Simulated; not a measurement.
# FeGePd2S4, r2SCAN: a self-consistent calculation at fixed positions

Program: an electronic-structure code (development build), plane waves with its own PAW datasets. The cell is a known structure type with other elements put in, then strained and with its atoms displaced. It was generated, and needn't be a real material.

## Input

Lengths are in Å, energies in eV and positions fractional. Keys for the starting density, mixing and convergence are left out.

```yaml
crystal:
  lattice:
    - [-0.102786, 5.720578, 0.00366]
    - [5.484445, -0.102786, 0.006034]
    - [2.685068, 2.805402, -5.322956]
  atoms:
    - { symbol: Fe, position: [0.000469, 0.992232, 0.980801] }
    - { symbol: Ge, position: [0.504025, 0.512235, 0.999366] }
    - { symbol: Pd, position: [0.253797, 0.74315, 0.495934] }
    - { symbol: Pd, position: [0.750608, 0.268567, 0.498987] }
    - { symbol: S, position: [0.371002, 0.370553, 0.733695] }
    - { symbol: S, position: [0.619191, 0.114194, 0.259743] }
    - { symbol: S, position: [0.885685, 0.880739, 0.744323] }
    - { symbol: S, position: [0.130813, 0.64042, 0.229335] }
kpoints:
  mp_grid: { grid: [4, 4, 4], shift: [0.0, 0.5, 0.0] }
magnetization:
  spin_polarized: true
scf:
  occupations: { method: methfessel_paxton, width: 0.0184 }
hamiltonian:
  pseudopotentials: { kind: paw }
  xc: r2scan
basis:
  ecutwfc: 500
```

## Result

- Free energy: -26385.2526 eV per cell, -3298.1566 eV per atom (its zero depends on the PAW datasets)
- Energy extrapolated to zero smearing: -26385.2526 eV per cell
- Valence electrons: 90
- k-points at the start of the run: 32
- Spin: collinear
- Total spin moment of the cell: about 2.6 μB

Electrons near each atom are the smooth valence density's integral over a sphere (radii in Å: Fe 1.40, Ge 1.40, Pd 1.40, S 1.32). The spheres may overlap, only waves up to 11 Å⁻¹ are summed, and the values aren't ionic charges. The spin moments are the program's own, from other spheres that don't overlap.

| Atom | Electrons | Spin moment, μB |
|---|---|---|
| Fe 1 | 15.40 | 3.16 |
| Ge 2 | 12.79 | 0.00 |
| Pd 3 | 17.41 | -0.26 |
| Pd 4 | 17.37 | -0.28 |
| S 5 | 5.46 | -0.05 |
| S 6 | 5.38 | -0.08 |
| S 7 | 5.48 | -0.02 |
| S 8 | 5.45 | -0.04 |

Long-wave Fourier components of the smooth valence density, as its integral over the cell times exp(-iG·r), in electrons:

| h k l | d, Å | Re | Im |
|---|---|---|---|
| 0 0 1 | 5.328 | -5.31 | 1.28 |
| 1 0 0 | 5.041 | 1.77 | -0.27 |
| 1 0 1 | 5.035 | 2.82 | 2.04 |
| 0 1 0 | 4.879 | 0.36 | 1.95 |
| 0 1 1 | 4.870 | 4.84 | 3.63 |
| 1 -1 0 | 4.032 | -3.97 | -1.00 |
| 1 1 1 | 3.886 | -4.01 | 1.85 |
| 1 -1 1 | 3.216 | 45.4 | 13.8 |
| 1 -1 -1 | 3.214 | 45.2 | -12.9 |
| 1 1 0 | 3.143 | 45.6 | 9.43 |
| 1 1 2 | 3.136 | 45.7 | -9.06 |
| 1 0 -1 | 3.019 | 2.62 | -1.72 |
| 1 0 2 | 3.015 | 0.63 | 2.65 |
| 0 1 -1 | 2.984 | 2.81 | 0.51 |

This state isn't known to be the ground state.
